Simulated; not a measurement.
# H4S4Li4, a composed functional: a self-consistent calculation at fixed positions

Program: an electronic-structure code (development build), plane waves with its own PAW datasets. The cell is a slab in vacuum. It was generated, and needn't be a real material.

## Input

Lengths are in Å, energies in eV and positions fractional. Keys for the starting density, mixing and convergence are left out.

```yaml
crystal:
  lattice:
    - [5.879227, 0.0, 0.0]
    - [-0.114692, 8.543244, 0.0]
    - [0.0, 0.0, 15.203358]
  atoms:
    - { symbol: H, position: [0.997879, 0.619108, 0.052774] }
    - { symbol: H, position: [0.00644, 0.21204, 0.181353] }
    - { symbol: H, position: [0.510282, 0.184648, 0.221444] }
    - { symbol: H, position: [0.498085, 0.539363, 0.044008] }
    - { symbol: S, position: [0.511181, 0.055826, 0.065032] }
    - { symbol: S, position: [0.50275, 0.657561, 0.203599] }
    - { symbol: S, position: [0.002178, 0.757368, 0.016755] }
    - { symbol: S, position: [0.004089, 0.346747, 0.138445] }
    - { symbol: Li, position: [0.250921, 0.264829, 0.014123] }
    - { symbol: Li, position: [0.754695, 0.861606, 0.132126] }
    - { symbol: Li, position: [0.732844, 0.265812, 0.01316] }
    - { symbol: Li, position: [0.257554, 0.858685, 0.131124] }
kpoints:
  mp_grid: { grid: [3, 2, 1], shift: [0.0, 0.5, 0.0] }
magnetization:
  spin_polarized: false
scf:
  occupations: { method: fermi_dirac }
  lower_state_search: "off"
hamiltonian:
  pseudopotentials: { kind: paw }
  xc: { exchange: { rpbe: 0.79, b88: 0.21 }, correlation: vwn5 }
basis:
  ecutwfc: 420
```

## Result

- Free energy: -4589.0245 eV per cell, -382.4187 eV per atom (its zero depends on the PAW datasets)
- Energy extrapolated to zero smearing: -4588.8963 eV per cell
- Valence electrons: 40
- k-points at the start of the run: 3
- Spin: not polarised

Electrons near each atom are the smooth valence density's integral over a sphere (radii in Å: H 0.66, S 1.32, Li 1.40). The spheres may overlap, only waves up to 11 Å⁻¹ are summed, and the values aren't ionic charges.

| Atom | Electrons |
|---|---|
| H 1 | 0.82 |
| H 2 | 0.80 |
| H 3 | 0.44 |
| H 4 | 0.49 |
| S 5 | 5.19 |
| S 6 | 4.96 |
| S 7 | 5.50 |
| S 8 | 5.44 |
| Li 9 | 2.49 |
| Li 10 | 2.66 |
| Li 11 | 2.55 |
| Li 12 | 2.66 |

Long-wave Fourier components of the smooth valence density, as the integral over the cell of the density times exp(-iG·r), in electrons:

| h k l | d, Å | Re | Im |
|---|---|---|---|
| 0 0 1 | 15.203 | 28.7 | -20.3 |
| 0 1 0 | 8.543 | 1.00 | 1.91 |
| 0 0 2 | 7.602 | 8.32 | -21.7 |
| 0 1 1 | 7.448 | 4.11 | 1.13 |
| 0 1 -1 | 7.448 | 0.91 | -0.62 |
| 1 0 0 | 5.879 | -0.54 | 0.26 |
| 0 1 2 | 5.679 | 4.11 | -3.47 |
| 0 1 -2 | 5.679 | 3.77 | -0.38 |
| 1 0 1 | 5.483 | 1.97 | 2.70 |
| 1 0 -1 | 5.483 | 1.69 | -2.36 |
| 0 0 3 | 5.068 | -0.91 | -9.98 |
| 1 -1 0 | 4.874 | -4.22 | 1.16 |
| 1 1 0 | 4.813 | -4.11 | -0.42 |
| 1 0 2 | 4.650 | 4.20 | 0.21 |

This state isn't known to be the ground state.
